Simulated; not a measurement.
# Sb4Pb4S4, PBE: a self-consistent calculation at fixed positions

Program: an electronic-structure code (development build), plane waves with its own PAW datasets. The cell is a known structure type with other elements put in, then strained and with its atoms displaced. It was generated, and needn't be a real material.

## Input

Lengths are in Å, energies in eV and positions fractional. Keys for the starting density, mixing and convergence are left out.

```yaml
crystal:
  lattice:
    - [8.399525, 0.060735, -0.070327]
    - [0.071985, 9.756918, 0.072804]
    - [-0.033801, 0.029523, 4.012483]
  atoms:
    - { symbol: Sb, position: [0.071585, 0.151554, 0.234203] }
    - { symbol: Sb, position: [0.895605, 0.864296, 0.643064] }
    - { symbol: Sb, position: [0.593377, 0.365281, 0.31236] }
    - { symbol: Sb, position: [0.361874, 0.651141, 0.762788] }
    - { symbol: Pb, position: [0.513513, 0.85669, 0.192736] }
    - { symbol: Pb, position: [0.484184, 0.165493, 0.747991] }
    - { symbol: Pb, position: [0.992366, 0.657881, 0.234992] }
    - { symbol: Pb, position: [0.993882, 0.319023, 0.651477] }
    - { symbol: S, position: [0.847522, 0.030249, 0.162724] }
    - { symbol: S, position: [0.180992, 0.936377, 0.697563] }
    - { symbol: S, position: [0.368733, 0.460544, 0.278127] }
    - { symbol: S, position: [0.656957, 0.535247, 0.644019] }
kpoints:
  mp_grid: { grid: [2, 2, 5], shift: [0.5, 0.5, 0.5] }
magnetization:
  spin_polarized: false
scf:
  occupations: { method: fermi_dirac }
  lower_state_search: "off"
hamiltonian:
  pseudopotentials: { kind: paw }
  xc: pbe
basis:
  ecutwfc: 420
```

## Result

- Free energy: -77165.6415 eV per cell, -6430.4701 eV per atom (its zero depends on the PAW datasets)
- Energy extrapolated to zero smearing: -77165.5252 eV per cell
- Valence electrons: 140
- k-points at the start of the run: 10
- Spin: not polarised

Electrons near each atom are the smooth valence density's integral over a sphere (radii in Å: Sb 1.40, Pb 1.40, S 1.32). The spheres may overlap, only waves up to 11 Å⁻¹ are summed, and the values aren't ionic charges.

| Atom | Electrons |
|---|---|
| Sb 1 | 13.41 |
| Sb 2 | 13.16 |
| Sb 3 | 13.66 |
| Sb 4 | 12.96 |
| Pb 5 | 11.91 |
| Pb 6 | 11.97 |
| Pb 7 | 11.96 |
| Pb 8 | 12.18 |
| S 9 | 5.49 |
| S 10 | 5.20 |
| S 11 | 5.61 |
| S 12 | 5.44 |

Long-wave Fourier components of the smooth valence density, as its integral over the cell times exp(-iG·r), in electrons:

| h k l | d, Å | Re | Im |
|---|---|---|---|
| 0 1 0 | 9.755 | 1.74 | -0.94 |
| 1 0 0 | 8.398 | 1.79 | 0.46 |
| 1 1 0 | 6.412 | 13.3 | 1.75 |
| 1 -1 0 | 6.318 | 9.79 | 1.66 |
| 0 2 0 | 4.878 | -14.6 | 2.30 |
| 1 2 0 | 4.245 | -25.7 | -2.22 |
| 2 0 0 | 4.199 | 45.2 | 5.54 |
| 1 -2 0 | 4.191 | 14.8 | 8.95 |
| 0 0 1 | 4.012 | -12.6 | -3.00 |
| 2 1 0 | 3.878 | -20.7 | -8.11 |
| 2 -1 0 | 3.836 | 27.5 | 12.1 |
| 0 1 1 | 3.730 | 0.77 | 6.36 |
| 0 1 -1 | 3.691 | 10.4 | 3.19 |
| 1 0 -1 | 3.644 | -12.5 | -2.74 |

This state isn't known to be the ground state.
